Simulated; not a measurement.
# MoHg2, PBE: a self-consistent calculation at fixed positions

Program: an electronic-structure code (development build), plane waves with its own PAW datasets. The cell is a known structure type with other elements put in, at an estimated volume. It was generated, and needn't be a real material.

## Input

Lengths are in Å, energies in eV and positions fractional. Keys for the starting density, mixing and convergence are left out.

```yaml
crystal:
  lattice:
    - [0.0, 3.823246, 0.0]
    - [3.823246, 0.0, 0.0]
    - [1.911623, 1.911623, -4.382588]
  atoms:
    - { symbol: Mo, position: [0.0, 0.0, 0.0] }
    - { symbol: Hg, position: [0.333, 0.333, 0.334] }
    - { symbol: Hg, position: [0.667, 0.667, 0.666] }
kpoints:
  mp_grid: { grid: [5, 5, 4], shift: [0.0, 0.0, 0.0] }
magnetization:
  spin_polarized: false
scf:
  occupations: { method: fermi_dirac }
  lower_state_search: "off"
hamiltonian:
  pseudopotentials: { kind: paw }
  xc: pbe
basis:
  ecutwfc: 420
```

## Result

- Free energy: -32579.9945 eV per cell, -10859.9982 eV per atom (its zero depends on the PAW datasets)
- Energy extrapolated to zero smearing: -32579.9171 eV per cell
- Valence electrons: 54
- k-points at the start of the run: 33
- Spin: not polarised

Electrons near each atom are the smooth valence density's integral over a sphere (radii in Å: Mo 1.40, Hg 1.40). The spheres may overlap, only waves up to 11 Å⁻¹ are summed, and the values aren't ionic charges.

| Atom | Electrons |
|---|---|
| Mo 1 | 12.27 |
| Hg 2 | 18.63 |
| Hg 3 | 18.63 |

Long-wave Fourier components of the smooth valence density, as its integral over the cell times exp(-iG·r), in electrons:

| h k l | d, Å | Re | Im |
|---|---|---|---|
| 0 0 1 | 4.383 | -5.58 | 0.00 |
| 0 1 0 | 3.504 | -5.09 | 0.00 |
| 1 0 0 | 3.504 | -5.09 | 0.00 |
| 0 1 1 | 3.504 | -5.09 | 0.00 |
| 1 0 1 | 3.504 | -5.09 | 0.00 |
| 1 1 1 | 2.703 | 29.5 | 0.00 |
| 1 -1 0 | 2.703 | 29.5 | 0.00 |
| 0 1 -1 | 2.321 | 24.7 | 0.00 |
| 1 0 -1 | 2.321 | 24.7 | 0.00 |
| 0 1 2 | 2.321 | 24.7 | 0.00 |
| 1 0 2 | 2.321 | 24.7 | 0.00 |
| 1 1 0 | 2.301 | -4.02 | 0.00 |
| 1 -1 1 | 2.301 | -4.02 | 0.00 |
| 1 -1 -1 | 2.301 | -4.02 | 0.00 |

This state isn't known to be the ground state.
